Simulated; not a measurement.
# Ni2Ru2, a composed functional: a self-consistent calculation at fixed positions

Program: an electronic-structure code (development build), plane waves with its own PAW datasets. The cell is a known structure type with other elements put in, at an estimated volume. It was generated, and needn't be a real material.

## Input

Lengths are in Å, energies in eV and positions fractional. Keys for the starting density, mixing and convergence are left out.

```yaml
crystal:
  lattice:
    - [3.05202, 0.0, 0.0]
    - [-1.52601, 2.643129, 0.0]
    - [0.0, 0.0, 4.538675]
  atoms:
    - { symbol: Ni, position: [0.0, 0.0, 0.0] }
    - { symbol: Ni, position: [0.0, 0.0, 0.5] }
    - { symbol: Ru, position: [0.33333, 0.66667, 0.25] }
    - { symbol: Ru, position: [0.66666, 0.33333, 0.75] }
kpoints:
  mp_grid: { grid: [7, 7, 4], shift: [0.0, 0.0, 0.0] }
magnetization:
  spin_polarized: false
scf:
  occupations: { method: fermi_dirac, width: 0.0683 }
  lower_state_search: "off"
hamiltonian:
  pseudopotentials: { kind: paw }
  xc: { exchange: { pbe: 0.81, rpbe: 0.19 }, correlation: pbesol }
basis:
  ecutwfc: 420
```

## Result

- Free energy: -23454.5383 eV per cell, -5863.6346 eV per atom (its zero depends on the PAW datasets)
- Energy extrapolated to zero smearing: -23454.5013 eV per cell
- Valence electrons: 68
- k-points at the start of the run: 24
- Spin: not polarised

Electrons near each atom are the smooth valence density's integral over a sphere (radii in Å: Ni 1.38, Ru 1.40). The spheres may overlap, only waves up to 11 Å⁻¹ are summed, and the values aren't ionic charges.

| Atom | Electrons |
|---|---|
| Ni 1 | 20.80 |
| Ni 2 | 20.80 |
| Ru 3 | 17.05 |
| Ru 4 | 17.05 |

Long-wave Fourier components of the smooth valence density, as its integral over the cell times exp(-iG·r), in electrons:

| h k l | d, Å | Re | Im |
|---|---|---|---|
| 0 1 0 | 2.643 | 16.9 | 0.00 |
| 1 0 0 | 2.643 | 16.9 | 0.00 |
| 1 -1 0 | 2.643 | 16.9 | 0.00 |
| 0 1 1 | 2.284 | 12.4 | 0.00 |
| 0 1 -1 | 2.284 | -12.4 | 0.00 |
| 1 0 1 | 2.284 | -12.4 | 0.00 |
| 1 0 -1 | 2.284 | 12.4 | 0.00 |
| 1 -1 1 | 2.284 | 12.4 | 0.00 |
| 1 -1 -1 | 2.284 | -12.4 | 0.00 |
| 0 0 2 | 2.269 | 9.06 | 0.00 |
| 0 1 2 | 1.722 | 22.5 | 0.00 |
| 0 1 -2 | 1.722 | 22.5 | 0.00 |
| 1 0 2 | 1.722 | 22.5 | 0.00 |
| 1 0 -2 | 1.722 | 22.5 | 0.00 |

This state isn't known to be the ground state.
